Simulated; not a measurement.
# P2O7Cu2, PBE: a self-consistent calculation at fixed positions

Program: an electronic-structure code (development build), plane waves with its own PAW datasets. The cell is strained, with displaced atoms. It was generated, and needn't be a real material.

## Input

Lengths are in Å, energies in eV and positions fractional. Keys for the starting density, mixing and convergence are left out.

```yaml
crystal:
  lattice:
    - [3.504827, 4.109382, -0.011523]
    - [3.547829, -4.145545, 0.025541]
    - [1.518446, 0.011941, -4.39766]
  atoms:
    - { symbol: P, position: [0.179812, 0.186218, 0.100844] }
    - { symbol: P, position: [0.776762, 0.827241, 0.91299] }
    - { symbol: O, position: [0.982368, 0.014727, 0.988887] }
    - { symbol: O, position: [0.345184, 0.020866, 0.242242] }
    - { symbol: O, position: [0.930818, 0.627998, 0.719694] }
    - { symbol: O, position: [0.635769, 0.961772, 0.68187] }
    - { symbol: O, position: [0.059355, 0.367272, 0.247606] }
    - { symbol: O, position: [0.351225, 0.356411, 0.805815] }
    - { symbol: O, position: [0.651626, 0.62572, 0.177969] }
    - { symbol: Cu, position: [0.298929, 0.678716, 0.496199] }
    - { symbol: Cu, position: [0.656937, 0.305732, 0.491802] }
kpoints:
  mp_grid: { grid: [4, 4, 4], shift: [0.0, 0.0, 0.0] }
magnetization:
  spin_polarized: false
scf:
  occupations: { method: fermi_dirac }
  lower_state_search: "off"
hamiltonian:
  pseudopotentials: { kind: paw }
  xc: pbe
basis:
  ecutwfc: 420
```

## Result

- Free energy: -18731.2012 eV per cell, -1702.8365 eV per atom (its zero depends on the PAW datasets)
- Energy extrapolated to zero smearing: -18731.0989 eV per cell
- Valence electrons: 90
- k-points at the start of the run: 36
- Spin: not polarised

Electrons near each atom are the smooth valence density's integral over a sphere (radii in Å: P 1.39, O 0.95, Cu 1.40). The spheres may overlap, only waves up to 11 Å⁻¹ are summed, and the values aren't ionic charges.

| Atom | Electrons |
|---|---|
| P 1 | 10.35 |
| P 2 | 9.33 |
| O 3 | 6.13 |
| O 4 | 5.89 |
| O 5 | 5.64 |
| O 6 | 5.83 |
| O 7 | 5.92 |
| O 8 | 5.93 |
| O 9 | 6.00 |
| Cu 10 | 18.46 |
| Cu 11 | 18.59 |

Long-wave Fourier components of the smooth valence density, as its integral over the cell times exp(-iG·r), in electrons:

| h k l | d, Å | Re | Im |
|---|---|---|---|
| 0 1 0 | 5.221 | -9.09 | -1.22 |
| 1 0 0 | 5.156 | -10.2 | -1.24 |
| 0 0 1 | 4.401 | -21.7 | -1.39 |
| 1 -1 0 | 4.127 | -9.31 | -0.78 |
| 1 0 1 | 3.874 | 11.5 | 0.78 |
| 0 1 1 | 3.872 | 10.2 | -0.46 |
| 1 1 0 | 3.335 | 13.6 | 4.11 |
| 1 1 1 | 3.206 | -44.2 | -9.32 |
| 1 -1 1 | 3.024 | 29.8 | 3.18 |
| 0 1 -1 | 3.016 | 17.0 | -1.26 |
| 1 -1 -1 | 2.997 | 31.0 | 0.44 |
| 1 0 -1 | 2.990 | 20.7 | 0.74 |
| 0 2 0 | 2.610 | -10.4 | -1.76 |
| 2 0 0 | 2.578 | -13.0 | -4.05 |

This state isn't known to be the ground state.
